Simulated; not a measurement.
# Hg4SLi, PBE: a self-consistent calculation at fixed positions

Program: an electronic-structure code (development build), plane waves with its own PAW datasets. The cell is a known structure type with other elements put in, at an estimated volume. It was generated, and needn't be a real material.

## Input

Lengths are in Å, energies in eV and positions fractional. Keys for the starting density, mixing and convergence are left out.

```yaml
crystal:
  lattice:
    - [4.586962, 0.0, 0.0]
    - [-2.293481, 3.972427, 0.0]
    - [0.0, 0.0, 7.301651]
  atoms:
    - { symbol: Hg, position: [0.6667, 0.3333, 0.22249] }
    - { symbol: Hg, position: [0.6666, 0.3333, 0.77751] }
    - { symbol: Hg, position: [0.3333, 0.6667, 0.30839] }
    - { symbol: Hg, position: [0.3334, 0.6667, 0.69161] }
    - { symbol: S, position: [0.0, 0.0, 0.0] }
    - { symbol: Li, position: [0.0, 0.0, 0.5] }
kpoints:
  mp_grid: { grid: [5, 5, 3], shift: [0.0, 0.0, 0.5] }
magnetization:
  spin_polarized: false
scf:
  occupations: { method: fermi_dirac, width: 0.0233 }
  lower_state_search: "off"
hamiltonian:
  pseudopotentials: { kind: paw }
  xc: pbe
basis:
  ecutwfc: 420
```

## Result

- Free energy: -56360.1330 eV per cell, -9393.3555 eV per atom (its zero depends on the PAW datasets)
- Energy extrapolated to zero smearing: -56360.1280 eV per cell
- Valence electrons: 89
- k-points at the start of the run: 24
- Spin: not polarised

Electrons near each atom are the smooth valence density's integral over a sphere (radii in Å: Hg 1.40, S 1.32, Li 1.40). The spheres may overlap, only waves up to 11 Å⁻¹ are summed, and the values aren't ionic charges.

| Atom | Electrons |
|---|---|
| Hg 1 | 18.62 |
| Hg 2 | 18.62 |
| Hg 3 | 18.69 |
| Hg 4 | 18.69 |
| S 5 | 5.03 |
| Li 6 | 2.43 |

Long-wave Fourier components of the smooth valence density, as its integral over the cell times exp(-iG·r), in electrons:

| h k l | d, Å | Re | Im |
|---|---|---|---|
| 0 0 1 | 7.302 | -4.15 | 0.00 |
| 0 1 0 | 3.972 | -24.3 | 0.00 |
| 1 0 0 | 3.972 | -24.3 | 0.00 |
| 1 -1 0 | 3.972 | -24.3 | 0.00 |
| 0 0 2 | 3.651 | -42.9 | 0.00 |
| 0 1 1 | 3.489 | 4.04 | -12.8 |
| 0 1 -1 | 3.489 | 4.04 | -12.8 |
| 1 0 1 | 3.489 | 4.04 | 12.8 |
| 1 0 -1 | 3.489 | 4.04 | 12.8 |
| 1 -1 1 | 3.489 | 4.04 | -12.8 |
| 1 -1 -1 | 3.489 | 4.04 | -12.8 |
| 0 1 2 | 2.688 | 22.7 | 3.97 |
| 0 1 -2 | 2.688 | 22.7 | 3.97 |
| 1 0 2 | 2.688 | 22.8 | -3.96 |

This state isn't known to be the ground state.
